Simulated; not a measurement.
# GeI2, PBE: a self-consistent calculation at fixed positions

Program: an electronic-structure code (development build), plane waves with its own PAW datasets. The cell matches entry 1010319 of the Crystallography Open Database, at 1.009 times its volume per atom.

## Input

Lengths are in Å, energies in eV and positions fractional. Keys for the starting density, mixing and convergence are left out.

```yaml
crystal:
  lattice:
    - [2.071243, 3.587494, 0.0]
    - [-2.071243, 3.587494, 0.0]
    - [0.0, 0.0, 6.710227]
  atoms:
    - { symbol: Ge, position: [0.0, 0.0, 0.0] }
    - { symbol: I, position: [0.3333, 0.3334, 0.25] }
    - { symbol: I, position: [0.3334, 0.3333, 0.75] }
kpoints:
  mp_grid: { grid: [5, 5, 3], shift: [0.0, 0.0, 0.0] }
magnetization:
  spin_polarized: false
scf:
  occupations: { method: fermi_dirac }
  lower_state_search: "off"
hamiltonian:
  pseudopotentials: { kind: paw }
  xc: pbe
basis:
  ecutwfc: 420
```

## Result

- Free energy: -19320.6913 eV per cell, -6440.2304 eV per atom (its zero depends on the PAW datasets)
- Energy extrapolated to zero smearing: -19320.6904 eV per cell
- Valence electrons: 48
- k-points at the start of the run: 24
- Spin: not polarised

Electrons near each atom are the smooth valence density's integral over a sphere (radii in Å: Ge 1.40, I 1.40). The spheres may overlap, only waves up to 11 Å⁻¹ are summed, and the values aren't ionic charges.

| Atom | Electrons |
|---|---|
| Ge 1 | 12.59 |
| I 2 | 15.13 |
| I 3 | 15.13 |

Long-wave Fourier components of the smooth valence density, as the integral over the cell of the density times exp(-iG·r), in electrons:

| h k l | d, Å | Re | Im |
|---|---|---|---|
| 0 0 1 | 6.710 | 12.6 | 0.00 |
| 0 1 0 | 3.587 | -1.12 | -20.1 |
| 1 0 0 | 3.587 | -1.12 | -20.1 |
| 1 1 0 | 3.587 | -1.12 | 20.1 |
| 0 0 2 | 3.355 | -12.0 | 0.00 |
| 0 1 1 | 3.164 | 9.86 | -0.05 |
| 0 1 -1 | 3.164 | 9.86 | -0.06 |
| 1 0 1 | 3.164 | 9.86 | -0.06 |
| 1 0 -1 | 3.164 | 9.86 | -0.05 |
| 1 1 1 | 3.164 | 9.86 | 0.06 |
| 1 1 -1 | 3.164 | 9.86 | 0.06 |
| 0 1 2 | 2.450 | 16.8 | 14.3 |
| 0 1 -2 | 2.450 | 16.8 | 14.3 |
| 1 0 2 | 2.450 | 16.8 | 14.3 |

This state isn't known to be the ground state.
